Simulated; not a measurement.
# Co4B4Bi4, a composed functional: a self-consistent calculation at fixed positions

Program: an electronic-structure code (development build), plane waves with its own PAW datasets. The cell is a known structure type with other elements put in, at an estimated volume. It was generated, and needn't be a real material.

## Input

Lengths are in Å, energies in eV and positions fractional. Keys for the starting density, mixing and convergence are left out.

```yaml
crystal:
  lattice:
    - [6.01054, 0.0, 0.0]
    - [0.0, 3.804576, 0.0]
    - [0.0, 0.0, 7.138913]
  atoms:
    - { symbol: Co, position: [0.86, 0.25, 0.06] }
    - { symbol: Co, position: [0.64, 0.75, 0.56] }
    - { symbol: Co, position: [0.36, 0.25, 0.44] }
    - { symbol: Co, position: [0.14, 0.75, 0.94] }
    - { symbol: B, position: [0.97, 0.25, 0.677] }
    - { symbol: B, position: [0.53, 0.75, 0.177] }
    - { symbol: B, position: [0.47, 0.25, 0.823] }
    - { symbol: B, position: [0.03, 0.75, 0.323] }
    - { symbol: Bi, position: [0.247, 0.25, 0.121] }
    - { symbol: Bi, position: [0.253, 0.75, 0.621] }
    - { symbol: Bi, position: [0.747, 0.25, 0.379] }
    - { symbol: Bi, position: [0.753, 0.75, 0.879] }
kpoints:
  mp_grid: { grid: [3, 5, 3], shift: [0.5, 0.0, 0.5] }
magnetization:
  spin_polarized: false
scf:
  occupations: { method: fermi_dirac, width: 0.016 }
  lower_state_search: "off"
hamiltonian:
  pseudopotentials: { kind: paw }
  xc:
    exchange: { pbe: { weight: 1.0, kappa: 1.129, mu: 0.2014 } }
    correlation: { pbe: { weight: 1.0, beta: 0.0778 } }
basis:
  ecutwfc: 420
```

## Result

- Free energy: -70542.1902 eV per cell, -5878.5158 eV per atom (its zero depends on the PAW datasets)
- Energy extrapolated to zero smearing: -70542.1867 eV per cell
- Valence electrons: 140
- k-points at the start of the run: 12
- Spin: not polarised

Electrons near each atom are the smooth valence density's integral over a sphere (radii in Å: Co 1.39, B 1.15, Bi 1.40). The spheres may overlap, only waves up to 11 Å⁻¹ are summed, and the values aren't ionic charges.

| Atom | Electrons |
|---|---|
| Co 1 | 17.34 |
| Co 2 | 17.34 |
| Co 3 | 17.34 |
| Co 4 | 17.34 |
| B 5 | 2.41 |
| B 6 | 2.41 |
| B 7 | 2.41 |
| B 8 | 2.41 |
| Bi 9 | 13.32 |
| Bi 10 | 13.32 |
| Bi 11 | 13.32 |
| Bi 12 | 13.32 |

Long-wave Fourier components of the smooth valence density, as its integral over the cell times exp(-iG·r), in electrons:

| h k l | d, Å | Re | Im |
|---|---|---|---|
| 1 0 1 | 4.598 | 32.2 | 0.00 |
| 1 0 -1 | 4.598 | 32.2 | 0.00 |
| 0 0 2 | 3.570 | 37.8 | 0.00 |
| 0 1 1 | 3.357 | -38.4 | 0.00 |
| 0 1 -1 | 3.357 | 38.4 | 0.00 |
| 1 0 2 | 3.069 | -4.31 | 0.00 |
| 1 0 -2 | 3.069 | 4.31 | 0.00 |
| 2 0 0 | 3.005 | -36.1 | 0.00 |
| 1 1 1 | 2.931 | 13.2 | 0.00 |
| 1 1 -1 | 2.931 | 13.2 | 0.00 |
| 1 -1 1 | 2.931 | -13.2 | 0.00 |
| 1 -1 -1 | 2.931 | -13.2 | 0.00 |
| 2 0 1 | 2.770 | 15.4 | 0.00 |
| 2 0 -1 | 2.770 | -15.4 | 0.00 |

This state isn't known to be the ground state.
